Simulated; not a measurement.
# Gd3Ag3Ge3, PBE: a self-consistent calculation at fixed positions

Program: an electronic-structure code (development build), plane waves with its own PAW datasets. The cell is disordered. It was generated, and needn't be a real material.

## Input

Lengths are in Å, energies in eV and positions fractional. Keys for the starting density, mixing and convergence are left out.

```yaml
crystal:
  lattice:
    - [5.68794, -0.188842, -0.232403]
    - [-0.236269, 6.38788, 0.538587]
    - [0.112763, 0.974724, 5.767357]
  atoms:
    - { symbol: Gd, position: [0.300481, 0.59497, 0.157077] }
    - { symbol: Gd, position: [0.606463, 0.782876, 0.66551] }
    - { symbol: Gd, position: [0.270582, 0.207957, 0.860342] }
    - { symbol: Ag, position: [0.802617, 0.373376, 0.930032] }
    - { symbol: Ag, position: [0.85633, 0.370898, 0.395827] }
    - { symbol: Ag, position: [0.662611, 0.963747, 0.142361] }
    - { symbol: Ge, position: [0.052073, 0.00838, 0.506995] }
    - { symbol: Ge, position: [0.441585, 0.182482, 0.40963] }
    - { symbol: Ge, position: [0.109886, 0.624534, 0.599118] }
kpoints:
  mp_grid: { grid: [3, 3, 3], shift: [0.0, 0.0, 0.0] }
magnetization:
  spin_polarized: false
scf:
  occupations: { method: fermi_dirac }
  lower_state_search: "off"
hamiltonian:
  pseudopotentials: { kind: paw }
  xc: pbe
basis:
  ecutwfc: 420
```

## Result

- Free energy: -63633.7592 eV per cell, -7070.4177 eV per atom (its zero depends on the PAW datasets)
- Energy extrapolated to zero smearing: -63632.5070 eV per cell
- Valence electrons: 153
- k-points at the start of the run: 14
- Spin: not polarised

Electrons near each atom are the smooth valence density's integral over a sphere (radii in Å: Gd 1.40, Ag 1.40, Ge 1.40). The spheres may overlap, only waves up to 11 Å⁻¹ are summed, and the values aren't ionic charges.

| Atom | Electrons |
|---|---|
| Gd 1 | 15.89 |
| Gd 2 | 15.92 |
| Gd 3 | 15.90 |
| Ag 4 | 18.12 |
| Ag 5 | 18.21 |
| Ag 6 | 18.13 |
| Ge 7 | 13.07 |
| Ge 8 | 13.14 |
| Ge 9 | 13.10 |

Long-wave Fourier components of the smooth valence density, as its integral over the cell times exp(-iG·r), in electrons:

| h k l | d, Å | Re | Im |
|---|---|---|---|
| 0 1 0 | 6.200 | -3.83 | -15.2 |
| 1 0 0 | 5.680 | -1.70 | 7.15 |
| 0 0 1 | 5.667 | -10.3 | -3.03 |
| 0 1 1 | 4.817 | -11.2 | -9.40 |
| 1 -1 0 | 4.340 | -20.5 | 10.8 |
| 1 1 0 | 4.052 | -13.0 | -4.67 |
| 1 0 -1 | 4.029 | -20.7 | -1.65 |
| 1 0 1 | 3.995 | -8.79 | 12.3 |
| 1 -1 -1 | 3.789 | -13.2 | -2.91 |
| 0 1 -1 | 3.748 | -1.07 | -3.89 |
| 1 1 1 | 3.568 | 14.3 | -10.0 |
| 1 -1 1 | 3.181 | 8.63 | 29.3 |
| 0 2 0 | 3.100 | -1.14 | 2.03 |
| 1 1 -1 | 3.078 | -17.3 | 11.8 |

This state isn't known to be the ground state.
